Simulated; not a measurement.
# O10V4Li2, a composed functional: a self-consistent calculation at fixed positions

Program: an electronic-structure code (development build), plane waves with its own PAW datasets. The cell is strained, with displaced atoms. It was generated, and needn't be a real material.

## Input

Lengths are in Å, energies in eV and positions fractional. Keys for the starting density, mixing and convergence are left out.

```yaml
crystal:
  lattice:
    - [-11.01184329, -0.06355251, -0.05226012]
    - [-0.01962599, -4.8356431, 1.83234798]
    - [0.03636905, 4.82087811, 1.79174241]
  atoms:
    - { symbol: O, position: [0.87271729, 0.95144876, 0.04877874] }
    - { symbol: O, position: [0.12751839, 0.04318419, 0.946504] }
    - { symbol: O, position: [0.37477138, 0.05033439, 0.95596337] }
    - { symbol: O, position: [0.6252444, 0.95385707, 0.03763608] }
    - { symbol: V, position: [0.59830197, 0.79201229, 0.20858632] }
    - { symbol: V, position: [0.39896029, 0.20799596, 0.79388958] }
    - { symbol: V, position: [0.1047834, 0.20786328, 0.79603468] }
    - { symbol: V, position: [0.89801161, 0.79140623, 0.20307684] }
    - { symbol: O, position: [0.92699675, 0.22694501, 0.74862724] }
    - { symbol: O, position: [0.07356221, 0.76221668, 0.23762109] }
    - { symbol: O, position: [0.42906798, 0.76232043, 0.23119283] }
    - { symbol: O, position: [0.57553705, 0.24604344, 0.77103658] }
    - { symbol: Li, position: [0.25086362, 0.88593833, 0.10185354] }
    - { symbol: Li, position: [0.75177358, 0.09936276, 0.87823045] }
    - { symbol: O, position: [0.75276038, 0.71202263, 0.27694788] }
    - { symbol: O, position: [0.24955669, 0.2876189, 0.71164396] }
kpoints:
  mp_grid: { grid: [2, 5, 5], shift: [0.0, 0.0, 0.0] }
magnetization:
  spin_polarized: false
scf:
  occupations: { method: fermi_dirac }
  lower_state_search: "off"
hamiltonian:
  pseudopotentials: { kind: paw }
  xc: { exchange: { rpw86: 0.66, b88: 0.34 }, correlation: vwn5 }
basis:
  ecutwfc: 420
```

## Result

- Free energy: -18040.5935 eV per cell, -1127.5371 eV per atom (its zero depends on the PAW datasets)
- Energy extrapolated to zero smearing: -18040.5155 eV per cell
- Valence electrons: 118
- k-points at the start of the run: 26
- Spin: not polarised

Electrons near each atom are the smooth valence density's integral over a sphere (radii in Å: O 0.95, V 1.40, Li 1.40). The spheres may overlap, only waves up to 11 Å⁻¹ are summed, and the values aren't ionic charges.

| Atom | Electrons |
|---|---|
| O 1 | 5.84 |
| O 2 | 5.85 |
| O 3 | 5.80 |
| O 4 | 5.71 |
| V 5 | 14.16 |
| V 6 | 14.33 |
| V 7 | 14.54 |
| V 8 | 14.65 |
| O 9 | 5.82 |
| O 10 | 5.82 |
| O 11 | 5.84 |
| O 12 | 5.82 |
| Li 13 | 3.22 |
| Li 14 | 3.20 |
| O 15 | 5.84 |
| O 16 | 5.84 |

Long-wave Fourier components of the smooth valence density, as its integral over the cell times exp(-iG·r), in electrons:

| h k l | d, Å | Re | Im |
|---|---|---|---|
| 1 0 0 | 11.011 | -0.33 | -0.20 |
| 2 0 0 | 5.505 | 9.81 | 0.01 |
| 0 1 -1 | 4.828 | -48.0 | 0.23 |
| 1 1 -1 | 4.441 | -10.5 | 0.13 |
| 1 -1 1 | 4.403 | 10.3 | -0.19 |
| 3 0 0 | 3.670 | -1.83 | 0.40 |
| 2 1 -1 | 3.651 | -14.1 | 0.12 |
| 2 -1 1 | 3.609 | -12.0 | -0.24 |
| 0 1 0 | 3.402 | 30.2 | 0.19 |
| 0 0 1 | 3.384 | 30.9 | 0.45 |
| 1 -1 0 | 3.255 | 22.6 | -0.20 |
| 1 1 0 | 3.246 | -21.8 | 0.28 |
| 1 0 -1 | 3.246 | -22.7 | -0.05 |
| 1 0 1 | 3.223 | 21.1 | 0.01 |

This state isn't known to be the ground state.
